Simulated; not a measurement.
# Sc4Au8Ga8, a composed functional: a self-consistent calculation at fixed positions

Program: an electronic-structure code (development build), plane waves with its own PAW datasets. The cell is disordered. It was generated, and needn't be a real material.

## Input

Lengths are in Å, energies in eV and positions fractional. Keys for the starting density, mixing and convergence are left out.

```yaml
crystal:
  lattice:
    - [6.732545, -1.240649, -0.031305]
    - [1.136315, 7.293549, -0.738869]
    - [-0.199317, 0.403022, 7.742771]
  atoms:
    - { symbol: Sc, position: [0.226417, 0.914765, 0.63745] }
    - { symbol: Sc, position: [0.296028, 0.921709, 0.133702] }
    - { symbol: Sc, position: [0.427026, 0.523942, 0.149169] }
    - { symbol: Sc, position: [0.022572, 0.555425, 0.322435] }
    - { symbol: Au, position: [0.947433, 0.929927, 0.338118] }
    - { symbol: Au, position: [0.777654, 0.730255, 0.072017] }
    - { symbol: Au, position: [0.200061, 0.527419, 0.660486] }
    - { symbol: Au, position: [0.146139, 0.228026, 0.453044] }
    - { symbol: Au, position: [0.046819, 0.481392, 0.961863] }
    - { symbol: Au, position: [0.519715, 0.705001, 0.802354] }
    - { symbol: Au, position: [0.969761, 0.143598, 0.835838] }
    - { symbol: Au, position: [0.68252, 0.384084, 0.837402] }
    - { symbol: Ga, position: [0.917759, 0.214519, 0.16219] }
    - { symbol: Ga, position: [0.745811, 0.970152, 0.611087] }
    - { symbol: Ga, position: [0.905969, 0.719459, 0.76046] }
    - { symbol: Ga, position: [0.489387, 0.095993, 0.424006] }
    - { symbol: Ga, position: [0.664436, 0.70176, 0.411731] }
    - { symbol: Ga, position: [0.619431, 0.03529, 0.90694] }
    - { symbol: Ga, position: [0.325417, 0.224474, 0.929399] }
    - { symbol: Ga, position: [0.521995, 0.420729, 0.530096] }
kpoints:
  mp_grid: { grid: [3, 3, 3], shift: [0.0, 0.0, 0.0] }
magnetization:
  spin_polarized: false
scf:
  occupations: { method: fermi_dirac }
  lower_state_search: "off"
hamiltonian:
  pseudopotentials: { kind: paw }
  xc: { exchange: r2scan, correlation: pbesol }
basis:
  ecutwfc: 500
```

## Result

- Free energy: -144361.2472 eV per cell, -7218.0624 eV per atom (its zero depends on the PAW datasets)
- Energy extrapolated to zero smearing: -144361.0878 eV per cell
- Valence electrons: 300
- k-points at the start of the run: 14
- Spin: not polarised

Electrons near each atom are the smooth valence density's integral over a sphere (radii in Å: Sc 1.40, Au 1.40, Ga 1.40). The spheres may overlap, only waves up to 11 Å⁻¹ are summed, and the values aren't ionic charges.

| Atom | Electrons |
|---|---|
| Sc 1 | 9.42 |
| Sc 2 | 9.33 |
| Sc 3 | 9.41 |
| Sc 4 | 9.48 |
| Au 5 | 18.13 |
| Au 6 | 18.03 |
| Au 7 | 18.08 |
| Au 8 | 18.01 |
| Au 9 | 18.13 |
| Au 10 | 18.07 |
| Au 11 | 18.12 |
| Au 12 | 18.01 |
| Ga 13 | 12.02 |
| Ga 14 | 12.39 |
| Ga 15 | 12.22 |
| Ga 16 | 12.17 |
| Ga 17 | 12.18 |
| Ga 18 | 12.20 |
| Ga 19 | 12.17 |
| Ga 20 | 12.12 |

Long-wave Fourier components of the smooth valence density, as its integral over the cell times exp(-iG·r), in electrons:

| h k l | d, Å | Re | Im |
|---|---|---|---|
| 0 0 1 | 7.739 | 8.83 | 33.1 |
| 0 1 0 | 7.405 | -5.68 | 0.92 |
| 1 0 0 | 6.838 | 19.6 | 17.3 |
| 0 1 -1 | 5.499 | -18.2 | 13.7 |
| 1 0 -1 | 5.231 | 9.79 | 33.0 |
| 0 1 1 | 5.213 | -11.4 | -17.5 |
| 1 -1 0 | 5.098 | 34.2 | 23.8 |
| 1 0 1 | 5.024 | 2.90 | 3.41 |
| 1 1 0 | 4.952 | -22.9 | 2.81 |
| 1 1 -1 | 4.301 | -2.84 | -26.0 |
| 1 -1 1 | 4.270 | -31.8 | -11.4 |
| 1 -1 -1 | 4.245 | -9.22 | 16.1 |
| 1 1 1 | 4.053 | -12.8 | -8.36 |
| 0 0 2 | 3.869 | 4.98 | 33.7 |

This state isn't known to be the ground state.
